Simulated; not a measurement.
# Hg2Ti2O6, r2SCAN +U: a self-consistent calculation at fixed positions

Program: an electronic-structure code (development build), plane waves with its own PAW datasets. The cell is a known structure type with other elements put in, at an estimated volume. It was generated, and needn't be a real material.

## Input

Lengths are in Å, energies in eV and positions fractional. Keys for the starting density, mixing and convergence are left out.

```yaml
crystal:
  lattice:
    - [3.77985337, 3.77985337, 0.0]
    - [3.77985337, -3.77985337, 0.0]
    - [0.0, 0.0, 3.98528774]
  atoms:
    - { symbol: Hg, position: [0.0, 0.0, 0.0] }
    - { symbol: Hg, position: [0.5, 0.5, 0.0] }
    - { symbol: Ti, position: [0.0, 0.5, 0.5347] }
    - { symbol: Ti, position: [0.5, 0.0, 0.5347] }
    - { symbol: O, position: [0.0, 0.5, 0.102] }
    - { symbol: O, position: [0.5, 0.0, 0.102] }
    - { symbol: O, position: [0.25, 0.25, 0.605] }
    - { symbol: O, position: [0.75, 0.75, 0.605] }
    - { symbol: O, position: [0.25, 0.75, 0.605] }
    - { symbol: O, position: [0.75, 0.25, 0.605] }
kpoints:
  mp_grid: { grid: [4, 4, 5], shift: [0.0, 0.0, 0.0] }
magnetization:
  spin_polarized: true
scf:
  occupations: { method: fermi_dirac }
hamiltonian:
  pseudopotentials: { kind: paw }
  xc: r2scan
  hubbard:
    projectors: all-electron-ortho-atomic
    sites: [{ species: Ti, l: d, u_eff: 4.9 }]
basis:
  ecutwfc: 500
```

## Result

- Free energy: -36071.1973 eV per cell, -3607.1197 eV per atom (its zero depends on the PAW datasets)
- Energy extrapolated to zero smearing: -36071.1898 eV per cell
- Valence electrons: 100
- k-points at the start of the run: 18
- Spin: collinear, with every site's spin moment under 0.01 μB

Electrons near each atom are the smooth valence density's integral over a sphere (radii in Å: Hg 1.40, Ti 1.40, O 0.95). The spheres may overlap, only waves up to 11 Å⁻¹ are summed, and the values aren't ionic charges.

| Atom | Electrons |
|---|---|
| Hg 1 | 18.30 |
| Hg 2 | 18.30 |
| Ti 3 | 12.47 |
| Ti 4 | 12.47 |
| O 5 | 5.79 |
| O 6 | 5.79 |
| O 7 | 5.80 |
| O 8 | 5.80 |
| O 9 | 5.80 |
| O 10 | 5.80 |

Long-wave Fourier components of the smooth valence density, as its integral over the cell times exp(-iG·r), in electrons:

| h k l | d, Å | Re | Im |
|---|---|---|---|
| 0 0 1 | 3.985 | 5.20 | 10.2 |
| 1 1 0 | 3.780 | 2.44 | 0.00 |
| 1 -1 0 | 3.780 | 2.44 | 0.00 |
| 1 1 1 | 2.743 | 29.2 | 2.33 |
| 1 1 -1 | 2.743 | 29.2 | -2.33 |
| 1 -1 1 | 2.743 | 29.2 | 2.33 |
| 1 -1 -1 | 2.743 | 29.2 | -2.33 |
| 0 2 0 | 2.673 | 27.0 | 0.00 |
| 2 0 0 | 2.673 | 27.0 | 0.00 |
| 0 2 1 | 2.220 | 24.4 | -10.5 |
| 0 2 -1 | 2.220 | 24.4 | 10.5 |
| 2 0 1 | 2.220 | 24.4 | -10.5 |
| 2 0 -1 | 2.220 | 24.4 | 10.5 |
| 0 0 2 | 1.993 | 29.0 | -21.7 |

This state isn't known to be the ground state.
